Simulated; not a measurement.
# Ca3NPSr2Cl2, a composed functional: a self-consistent calculation at fixed positions

Program: an electronic-structure code (development build), plane waves with its own PAW datasets. The cell is a stack of two films. It was generated, and needn't be a real material.

## Input

Lengths are in Å, energies in eV and positions fractional. Keys for the starting density, mixing and convergence are left out.

```yaml
crystal:
  lattice:
    - [4.398095, 0.09143, -0.032664]
    - [0.09143, 4.496781, 0.011168]
    - [-0.083408, 0.028517, 11.243363]
  atoms:
    - { symbol: Ca, position: [0.374888, 0.811935, 0.111747] }
    - { symbol: Ca, position: [0.395391, 0.322129, 0.354354] }
    - { symbol: Ca, position: [0.867884, 0.312314, 0.11625] }
    - { symbol: "N", position: [0.374866, 0.300255, 0.122208] }
    - { symbol: P, position: [0.866256, 0.796346, 0.356988] }
    - { symbol: Sr, position: [0.760603, 0.439395, 0.622185] }
    - { symbol: Sr, position: [0.257639, 0.929781, 0.842547] }
    - { symbol: Cl, position: [0.257306, 0.944273, 0.615968] }
    - { symbol: Cl, position: [0.759865, 0.454363, 0.847551] }
kpoints:
  mp_grid: { grid: [4, 4, 2], shift: [0.5, 0.0, 0.0] }
magnetization:
  spin_polarized: false
scf:
  occupations: { method: fermi_dirac, width: 0.1247 }
  lower_state_search: "off"
hamiltonian:
  pseudopotentials: { kind: paw }
  xc: { exchange: b88, correlation: none }
basis:
  ecutwfc: 420
```

## Result

- Free energy: -15668.7513 eV per cell, -1740.9724 eV per atom (its zero depends on the PAW datasets)
- Energy extrapolated to zero smearing: -15668.6317 eV per cell
- Valence electrons: 74
- k-points at the start of the run: 16
- Spin: not polarised

Electrons near each atom are the smooth valence density's integral over a sphere (radii in Å: Ca 1.40, N 1.02, P 1.39, Sr 1.40, Cl 1.28). The spheres may overlap, only waves up to 11 Å⁻¹ are summed, and the values aren't ionic charges.

| Atom | Electrons |
|---|---|
| Ca 1 | 8.74 |
| Ca 2 | 8.42 |
| Ca 3 | 8.77 |
| N 4 | 4.86 |
| P 5 | 4.31 |
| Sr 6 | 8.11 |
| Sr 7 | 8.14 |
| Cl 8 | 6.29 |
| Cl 9 | 6.30 |

Long-wave Fourier components of the smooth valence density, as its integral over the cell times exp(-iG·r), in electrons:

| h k l | d, Å | Re | Im |
|---|---|---|---|
| 0 0 1 | 11.242 | 6.42 | -3.12 |
| 0 0 2 | 5.621 | -4.58 | -10.0 |
| 0 1 0 | 4.494 | -3.81 | -6.84 |
| 1 0 0 | 4.395 | -6.64 | -4.84 |
| 0 1 1 | 4.181 | -4.68 | 2.78 |
| 0 1 -1 | 4.165 | 7.88 | -2.62 |
| 1 0 -1 | 4.114 | 2.77 | -7.61 |
| 1 0 1 | 4.073 | -3.86 | 2.60 |
| 0 0 3 | 3.747 | -4.90 | -8.08 |
| 0 1 2 | 3.519 | -1.99 | 1.89 |
| 0 1 -2 | 3.501 | 2.85 | -0.35 |
| 1 0 -2 | 3.488 | -0.74 | 1.09 |
| 1 0 2 | 3.437 | 2.06 | 0.45 |
| 1 1 0 | 3.209 | 6.22 | -16.7 |

This state isn't known to be the ground state.
